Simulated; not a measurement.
# Ag4In2Sm2, r2SCAN: a self-consistent calculation at fixed positions

Program: an electronic-structure code (development build), plane waves with its own PAW datasets. The cell is a crystal's, with a point defect. It was generated, and needn't be a real material.

## Input

Lengths are in Å, energies in eV and positions fractional. Keys for the starting density, mixing and convergence are left out.

```yaml
crystal:
  lattice:
    - [-3.468458, 0.009108, 3.461433]
    - [3.469818, 0.006104, 3.462792]
    - [-0.003004, 6.943091, 0.015212]
  atoms:
    - { symbol: Ag, position: [0.99083, 0.022184, 0.988162] }
    - { symbol: In, position: [0.505971, 0.517938, 0.511585] }
    - { symbol: Sm, position: [0.013937, 0.993985, 0.503869] }
    - { symbol: Sm, position: [0.507232, 0.492926, 0.995237] }
    - { symbol: Ag, position: [0.997531, 0.500495, 0.262346] }
    - { symbol: In, position: [0.484136, 0.995195, 0.757798] }
    - { symbol: Ag, position: [0.006817, 0.475269, 0.754853] }
    - { symbol: Ag, position: [0.518076, 0.995456, 0.242663] }
kpoints:
  mp_grid: { grid: [4, 4, 3], shift: [0.0, 0.0, 0.0] }
magnetization:
  spin_polarized: false
scf:
  occupations: { method: fermi_dirac }
  lower_state_search: standard
hamiltonian:
  pseudopotentials: { kind: paw }
  xc: r2scan
basis:
  ecutwfc: 500
```

## Result

- Free energy: -58147.6355 eV per cell, -7268.4544 eV per atom (its zero depends on the PAW datasets)
- Energy extrapolated to zero smearing: -58147.4631 eV per cell
- Valence electrons: 134
- k-points at the start of the run: 26
- Spin: not polarised

Electrons near each atom are the smooth valence density's integral over a sphere (radii in Å: Ag 1.40, In 1.40, Sm 1.40). The spheres may overlap, only waves up to 11 Å⁻¹ are summed, and the values aren't ionic charges.

| Atom | Electrons |
|---|---|
| Ag 1 | 18.10 |
| In 2 | 11.55 |
| Sm 3 | 13.81 |
| Sm 4 | 13.81 |
| Ag 5 | 18.14 |
| In 6 | 11.69 |
| Ag 7 | 18.21 |
| Ag 8 | 18.14 |

Long-wave Fourier components of the smooth valence density, as its integral over the cell times exp(-iG·r), in electrons:

| h k l | d, Å | Re | Im |
|---|---|---|---|
| 0 0 1 | 6.943 | 6.49 | -2.98 |
| 0 1 0 | 4.902 | 0.11 | -2.84 |
| 1 0 0 | 4.900 | 11.7 | 1.15 |
| 1 0 1 | 4.011 | 4.01 | 7.90 |
| 0 1 1 | 4.009 | 6.70 | -9.17 |
| 0 1 -1 | 4.000 | 1.52 | 1.01 |
| 1 0 -1 | 3.997 | -2.80 | -3.96 |
| 0 0 2 | 3.471 | -8.10 | 3.50 |
| 1 -1 0 | 3.469 | -8.12 | 5.09 |
| 1 1 0 | 3.462 | -8.08 | -4.57 |
| 1 -1 1 | 3.104 | 4.01 | 9.71 |
| 1 1 1 | 3.104 | 8.42 | 7.78 |
| 1 -1 -1 | 3.102 | 5.18 | -4.85 |
| 1 1 -1 | 3.093 | 1.25 | -6.72 |

This state isn't known to be the ground state.
